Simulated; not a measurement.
# Cr4KClO6, PBE +U: a self-consistent calculation at fixed positions

Program: an electronic-structure code (development build), plane waves with its own PAW datasets. The cell is a known structure type with other elements put in, at an estimated volume. It was generated, and needn't be a real material.

## Input

Lengths are in Å, energies in eV and positions fractional. Keys for the starting density, mixing and convergence are left out.

```yaml
crystal:
  lattice:
    - [4.84185373, 0.0, 0.0]
    - [-2.42092686, 4.19317191, 0.0]
    - [0.0, 0.0, 8.19830386]
  atoms:
    - { symbol: Cr, position: [0.33333, 0.66667, 0.29528], spin: 3.0 }
    - { symbol: Cr, position: [0.66667, 0.33333, 0.29528], spin: 3.0 }
    - { symbol: Cr, position: [0.33333, 0.66667, 0.70472], spin: 3.0 }
    - { symbol: Cr, position: [0.66667, 0.33333, 0.70472], spin: 3.0 }
    - { symbol: K, position: [0.0, 0.0, 0.0] }
    - { symbol: Cl, position: [0.0, 0.0, 0.5] }
    - { symbol: O, position: [0.5, 0.5, 0.1861] }
    - { symbol: O, position: [0.0, 0.5, 0.1861] }
    - { symbol: O, position: [0.5, 0.0, 0.1861] }
    - { symbol: O, position: [0.5, 0.5, 0.8139] }
    - { symbol: O, position: [0.5, 0.0, 0.8139] }
    - { symbol: O, position: [0.0, 0.5, 0.8139] }
kpoints:
  mp_grid: { grid: [4, 4, 3], shift: [0.0, 0.0, 0.0] }
magnetization:
  spin_polarized: true
scf:
  occupations: { method: fermi_dirac }
hamiltonian:
  pseudopotentials: { kind: paw }
  xc: pbe
  hubbard:
    projectors: all-electron-ortho-atomic
    sites: [{ species: Cr, l: d, u_eff: 1.1 }]
basis:
  ecutwfc: 420
```

## Result

- Free energy: -19526.2448 eV per cell, -1627.1871 eV per atom (its zero depends on the PAW datasets)
- Energy extrapolated to zero smearing: -19526.2256 eV per cell
- Valence electrons: 108
- k-points at the start of the run: 26 (the crystal's symmetry wasn't imposed)
- Spin: collinear
- Total spin moment of the cell: about 0.0 μB

Electrons near each atom are the smooth valence density's integral over a sphere (radii in Å: Cr 1.40, K 1.40, Cl 1.28, O 0.95). The spheres may overlap, only waves up to 11 Å⁻¹ are summed, and the values aren't ionic charges. The spin moments are the program's own, from other spheres that don't overlap.

| Atom | Electrons | Spin moment, μB |
|---|---|---|
| Cr 1 | 15.81 | 1.43 |
| Cr 2 | 15.81 | -1.43 |
| Cr 3 | 15.81 | -1.43 |
| Cr 4 | 15.81 | 1.43 |
| K 5 | 7.86 | 0.00 |
| Cl 6 | 6.13 | 0.00 |
| O 7 | 5.93 | 0.00 |
| O 8 | 5.93 | 0.00 |
| O 9 | 5.93 | 0.00 |
| O 10 | 5.93 | 0.00 |
| O 11 | 5.93 | 0.00 |
| O 12 | 5.93 | 0.00 |

Long-wave Fourier components of the smooth valence density, as its integral over the cell times exp(-iG·r), in electrons:

| h k l | d, Å | Re | Im |
|---|---|---|---|
| 0 0 1 | 8.198 | 0.77 | 0.00 |
| 0 1 0 | 4.193 | -21.2 | 0.00 |
| 1 0 0 | 4.193 | -21.2 | 0.00 |
| 1 -1 0 | 4.193 | -21.2 | 0.00 |
| 0 0 2 | 4.099 | -46.9 | 0.00 |
| 0 1 1 | 3.733 | 3.52 | 0.00 |
| 0 1 -1 | 3.733 | 3.52 | 0.00 |
| 1 0 1 | 3.733 | 3.52 | 0.00 |
| 1 0 -1 | 3.733 | 3.52 | 0.00 |
| 1 -1 1 | 3.733 | 3.52 | 0.00 |
| 1 -1 -1 | 3.733 | 3.52 | 0.00 |
| 0 1 2 | 2.931 | 29.9 | 0.00 |
| 0 1 -2 | 2.931 | 29.9 | 0.00 |
| 1 0 2 | 2.931 | 29.9 | 0.00 |

This state isn't known to be the ground state.
